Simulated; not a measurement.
# O6IrBa2Ho, a composed functional: a self-consistent calculation at fixed positions

Program: an electronic-structure code (development build), plane waves with its own PAW datasets. The cell is a known structure type with other elements put in, then strained and with its atoms displaced. It was generated, and needn't be a real material.

## Input

Lengths are in Å, energies in eV and positions fractional. Keys for the starting density, mixing and convergence are left out.

```yaml
crystal:
  lattice:
    - [-0.017038, 4.220944, 4.191286]
    - [4.182712, 0.001714, 4.172534]
    - [4.179408, 4.198888, 0.005018]
  atoms:
    - { symbol: O, position: [0.762141, 0.2235, 0.269984] }
    - { symbol: O, position: [0.254368, 0.737505, 0.230129] }
    - { symbol: O, position: [0.255851, 0.729208, 0.779457] }
    - { symbol: O, position: [0.758688, 0.22601, 0.790854] }
    - { symbol: O, position: [0.216925, 0.232056, 0.774598] }
    - { symbol: O, position: [0.81233, 0.745533, 0.213073] }
    - { symbol: Ir, position: [0.029322, 8.6e-05, 0.972275] }
    - { symbol: Ba, position: [0.249596, 0.254133, 0.223003] }
    - { symbol: Ba, position: [0.76609, 0.772738, 0.747653] }
    - { symbol: Ho, position: [0.480554, 0.490057, 0.496676] }
kpoints:
  mp_grid: { grid: [4, 4, 4], shift: [0.0, 0.5, 0.5] }
magnetization:
  spin_polarized: false
scf:
  occupations: { method: fermi_dirac, width: 0.0623 }
  lower_state_search: "off"
hamiltonian:
  pseudopotentials: { kind: paw }
  xc:
    exchange: { pbe: { weight: 1.0, kappa: 0.981, mu: 0.1409 } }
    correlation: lyp
basis:
  ecutwfc: 420
```

## Result

- Free energy: -38121.2703 eV per cell, -3812.1270 eV per atom (its zero depends on the PAW datasets)
- Energy extrapolated to zero smearing: -38121.0969 eV per cell
- Valence electrons: 94
- k-points at the start of the run: 32
- Spin: not polarised

Electrons near each atom are the smooth valence density's integral over a sphere (radii in Å: O 0.95, Ir 1.40, Ba 1.40, Ho 1.40). The spheres may overlap, only waves up to 11 Å⁻¹ are summed, and the values aren't ionic charges.

| Atom | Electrons |
|---|---|
| O 1 | 5.64 |
| O 2 | 5.69 |
| O 3 | 5.69 |
| O 4 | 5.68 |
| O 5 | 5.84 |
| O 6 | 5.65 |
| Ir 7 | 16.87 |
| Ba 8 | 7.38 |
| Ba 9 | 7.38 |
| Ho 10 | 19.35 |

Long-wave Fourier components of the smooth valence density, as its integral over the cell times exp(-iG·r), in electrons:

| h k l | d, Å | Re | Im |
|---|---|---|---|
| 1 0 0 | 4.864 | 0.25 | -4.76 |
| 1 1 1 | 4.837 | -2.12 | -3.47 |
| 0 1 0 | 4.835 | -2.09 | -0.98 |
| 0 0 1 | 4.830 | 1.36 | 1.80 |
| 1 0 1 | 4.209 | 28.1 | 0.04 |
| 0 1 1 | 4.189 | 27.7 | 5.12 |
| 1 1 0 | 4.179 | 28.5 | 4.16 |
| 1 -1 0 | 2.977 | 20.6 | 1.11 |
| 2 1 1 | 2.974 | 20.7 | 1.75 |
| 1 0 -1 | 2.964 | 21.0 | -2.57 |
| 1 1 2 | 2.962 | 20.8 | 7.86 |
| 0 1 -1 | 2.957 | 20.7 | -1.44 |
| 1 2 1 | 2.954 | 20.1 | 2.20 |
| 2 0 1 | 2.543 | -2.91 | -4.96 |

This state isn't known to be the ground state.
